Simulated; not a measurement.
# ClAg2Sb2, ωPBEh: a self-consistent calculation at fixed positions

Program: an electronic-structure code (development build), plane waves with its own PAW datasets. The cell is a known structure type with other elements put in, at an estimated volume. It was generated, and needn't be a real material.

## Input

Lengths are in Å, energies in eV and positions fractional. Keys for the starting density, mixing and convergence are left out.

```yaml
crystal:
  lattice:
    - [0.0, 4.691353, 0.0]
    - [4.691353, 0.0, 0.0]
    - [2.345677, 2.345677, -5.538498]
  atoms:
    - { symbol: Cl, position: [0.0, 0.0, 0.0] }
    - { symbol: Ag, position: [0.75, 0.25, 0.5] }
    - { symbol: Ag, position: [0.25, 0.75, 0.5] }
    - { symbol: Sb, position: [0.3842, 0.3842, 0.2316] }
    - { symbol: Sb, position: [0.6158, 0.6158, 0.7684] }
kpoints:
  mp_grid: { grid: [3, 3, 2], shift: [0, 0, 0] }
magnetization:
  spin_polarized: false
scf:
  occupations: { method: fermi_dirac }
hamiltonian:
  pseudopotentials: { kind: paw }
  xc: wpbeh
basis:
  ecutwfc: 420
```

## Result

The hybrid ran on the mesh above. Its free energy and density were then corrected to a 4×4×3 mesh, by adding the change that a PBE run showed between the two meshes.

- Free energy: -29233.2774 eV per cell, -5846.6555 eV per atom (its zero depends on the PAW datasets)
- Valence electrons: 75
- k-points at the start of the run: 8
- Spin: not polarised

Electrons near each atom are the smooth valence density's integral over a sphere (radii in Å: Cl 1.28, Ag 1.40, Sb 1.40). The spheres may overlap, only waves up to 11 Å⁻¹ are summed, and the values aren't ionic charges.

| Atom | Electrons |
|---|---|
| Cl 1 | 6.13 |
| Ag 2 | 18.08 |
| Ag 3 | 18.08 |
| Sb 4 | 13.14 |
| Sb 5 | 13.14 |

Long-wave Fourier components of the smooth valence density, as its integral over the cell times exp(-iG·r), in electrons:

| h k l | d, Å | Re | Im |
|---|---|---|---|
| 0 0 1 | 5.538 | -24.6 | 0.00 |
| 0 1 1 | 4.320 | -11.6 | 0.00 |
| 0 1 0 | 4.320 | -11.6 | 0.00 |
| 1 0 0 | 4.320 | -11.6 | 0.00 |
| 1 0 1 | 4.320 | -11.6 | 0.00 |
| 1 1 1 | 3.317 | -3.86 | 0.00 |
| 1 -1 0 | 3.317 | -3.84 | 0.00 |
| 0 1 2 | 2.901 | 13.2 | 0.00 |
| 0 1 -1 | 2.901 | 13.2 | 0.00 |
| 1 0 2 | 2.901 | 13.2 | 0.00 |
| 1 0 -1 | 2.901 | 13.2 | 0.00 |
| 1 -1 -1 | 2.846 | 29.5 | 0.00 |
| 1 1 0 | 2.846 | 29.5 | 0.00 |
| 1 1 2 | 2.846 | 29.5 | 0.00 |

This state isn't known to be the ground state.
